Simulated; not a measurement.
# Nd2Co2Ga6, PBE: a self-consistent calculation at fixed positions

Program: an electronic-structure code (development build), plane waves with its own PAW datasets. The cell is a known structure type with other elements put in, at an estimated volume. It was generated, and needn't be a real material.

## Input

Lengths are in Å, energies in eV and positions fractional. Keys for the starting density, mixing and convergence are left out.

```yaml
crystal:
  lattice:
    - [0.0, 4.236872, 0.0]
    - [5.94969, -2.118436, 0.0]
    - [3.01219, 0.0, -7.915499]
  atoms:
    - { symbol: Nd, position: [0.0, 0.0, 0.5] }
    - { symbol: Nd, position: [0.0, 0.0, 0.0] }
    - { symbol: Co, position: [0.3893, 0.7786, 0.8058] }
    - { symbol: Co, position: [0.6107, 0.2214, 0.1942] }
    - { symbol: Ga, position: [0.7504, 0.5008, 0.875] }
    - { symbol: Ga, position: [0.2496, 0.4992, 0.125] }
    - { symbol: Ga, position: [0.25, 0.5, 0.6249] }
    - { symbol: Ga, position: [0.75, 0.5, 0.3751] }
    - { symbol: Ga, position: [0.389, 0.778, 0.3053] }
    - { symbol: Ga, position: [0.611, 0.222, 0.6947] }
kpoints:
  mp_grid: { grid: [5, 3, 3], shift: [0.0, 0.0, 0.5] }
magnetization:
  spin_polarized: false
scf:
  occupations: { method: fermi_dirac, width: 0.0147 }
  lower_state_search: "off"
hamiltonian:
  pseudopotentials: { kind: paw }
  xc: pbe
basis:
  ecutwfc: 420
```

## Result

- Free energy: -47612.3564 eV per cell, -4761.2356 eV per atom (its zero depends on the PAW datasets)
- Energy extrapolated to zero smearing: -47612.3345 eV per cell
- Valence electrons: 140
- k-points at the start of the run: 23
- Spin: not polarised

Electrons near each atom are the smooth valence density's integral over a sphere (radii in Å: Nd 1.40, Co 1.39, Ga 1.40). The spheres may overlap, only waves up to 11 Å⁻¹ are summed, and the values aren't ionic charges.

| Atom | Electrons |
|---|---|
| Nd 1 | 11.41 |
| Nd 2 | 11.41 |
| Co 3 | 16.55 |
| Co 4 | 16.55 |
| Ga 5 | 12.01 |
| Ga 6 | 12.01 |
| Ga 7 | 12.07 |
| Ga 8 | 12.07 |
| Ga 9 | 12.24 |
| Ga 10 | 12.24 |

Long-wave Fourier components of the smooth valence density, as its integral over the cell times exp(-iG·r), in electrons:

| h k l | d, Å | Re | Im |
|---|---|---|---|
| 0 0 1 | 7.915 | 2.84 | 0.00 |
| 0 1 1 | 5.578 | -6.93 | 0.00 |
| 0 1 0 | 5.561 | -14.6 | 0.00 |
| 1 0 0 | 3.959 | -20.4 | 0.00 |
| 1 -1 0 | 3.959 | -20.4 | 0.00 |
| 0 0 2 | 3.958 | -20.3 | 0.00 |
| 0 1 2 | 3.957 | -20.6 | 0.00 |
| 0 1 -1 | 3.939 | 7.72 | 0.00 |
| 1 0 1 | 3.735 | 2.50 | 0.00 |
| 1 -1 -1 | 3.735 | 2.50 | 0.00 |
| 1 0 -1 | 3.374 | -6.36 | 0.00 |
| 1 -1 1 | 3.374 | -6.36 | 0.00 |
| 1 0 2 | 2.995 | 19.9 | 0.00 |
| 1 -1 -2 | 2.995 | 19.9 | 0.00 |

This state isn't known to be the ground state.
